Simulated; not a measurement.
# P4Ni4Sm2, PBE: a self-consistent calculation at fixed positions

Program: an electronic-structure code (development build), plane waves with its own PAW datasets. The cell is a crystal's, with a point defect. It was generated, and needn't be a real material.

## Input

Lengths are in Å, energies in eV and positions fractional. Keys for the starting density, mixing and convergence are left out.

```yaml
crystal:
  lattice:
    - [-2.079076, 5.897006, 4.925641]
    - [3.967528, 0.018733, -0.102872]
    - [2.116542, 2.03194, -4.992888]
  atoms:
    - { symbol: P, position: [0.351405, 0.200221, 0.865373] }
    - { symbol: Ni, position: [0.873657, 0.264072, 0.389297] }
    - { symbol: Ni, position: [0.124026, 0.78977, 0.634796] }
    - { symbol: Ni, position: [0.627117, 0.778363, 0.129683] }
    - { symbol: Sm, position: [0.01942, 0.974766, 0.012238] }
    - { symbol: Sm, position: [0.499926, 0.037144, 0.511862] }
    - { symbol: P, position: [0.199783, 0.388003, 0.448957] }
    - { symbol: P, position: [0.698982, 0.351686, 0.95063] }
    - { symbol: Ni, position: [0.310899, 0.658448, 0.054224] }
    - { symbol: P, position: [0.803153, 0.682063, 0.548766] }
kpoints:
  mp_grid: { grid: [3, 5, 4], shift: [0.0, 0.0, 0.0] }
magnetization:
  spin_polarized: false
scf:
  occupations: { method: fermi_dirac }
  lower_state_search: "off"
hamiltonian:
  pseudopotentials: { kind: paw }
  xc: pbe
basis:
  ecutwfc: 420
```

## Result

- Free energy: -42868.7152 eV per cell, -4286.8715 eV per atom (its zero depends on the PAW datasets)
- Energy extrapolated to zero smearing: -42867.9225 eV per cell
- Valence electrons: 124
- k-points at the start of the run: 31
- Spin: not polarised

Electrons near each atom are the smooth valence density's integral over a sphere (radii in Å: P 1.39, Ni 1.38, Sm 1.40). The spheres may overlap, only waves up to 11 Å⁻¹ are summed, and the values aren't ionic charges.

| Atom | Electrons |
|---|---|
| P 1 | 5.19 |
| Ni 2 | 17.96 |
| Ni 3 | 18.00 |
| Ni 4 | 17.99 |
| Sm 5 | 13.78 |
| Sm 6 | 13.77 |
| P 7 | 4.97 |
| P 8 | 4.82 |
| Ni 9 | 18.20 |
| P 10 | 4.93 |

Long-wave Fourier components of the smooth valence density, as the integral over the cell of the density times exp(-iG·r), in electrons:

| h k l | d, Å | Re | Im |
|---|---|---|---|
| 1 0 0 | 7.312 | 4.60 | -4.57 |
| 0 0 1 | 5.095 | 2.21 | -11.8 |
| 1 0 -1 | 4.919 | -27.7 | -15.6 |
| 1 -1 -1 | 3.743 | -3.49 | 19.0 |
| 1 0 1 | 3.698 | 6.91 | 0.49 |
| 2 0 0 | 3.656 | 2.33 | -6.11 |
| 0 1 0 | 3.613 | 13.4 | 22.2 |
| 0 1 1 | 3.534 | -9.11 | 27.9 |
| 2 0 -1 | 3.502 | -19.8 | -7.38 |
| 1 -1 0 | 3.454 | -16.0 | 12.2 |
| 2 -1 -1 | 3.161 | 18.7 | -5.18 |
| 1 1 0 | 3.060 | 19.7 | -5.29 |
| 1 1 1 | 2.815 | -6.54 | 2.90 |
| 2 -1 0 | 2.791 | -8.15 | -4.90 |

This state isn't known to be the ground state. Spin polarisation was switched off, and a magnetic state may lie much lower.
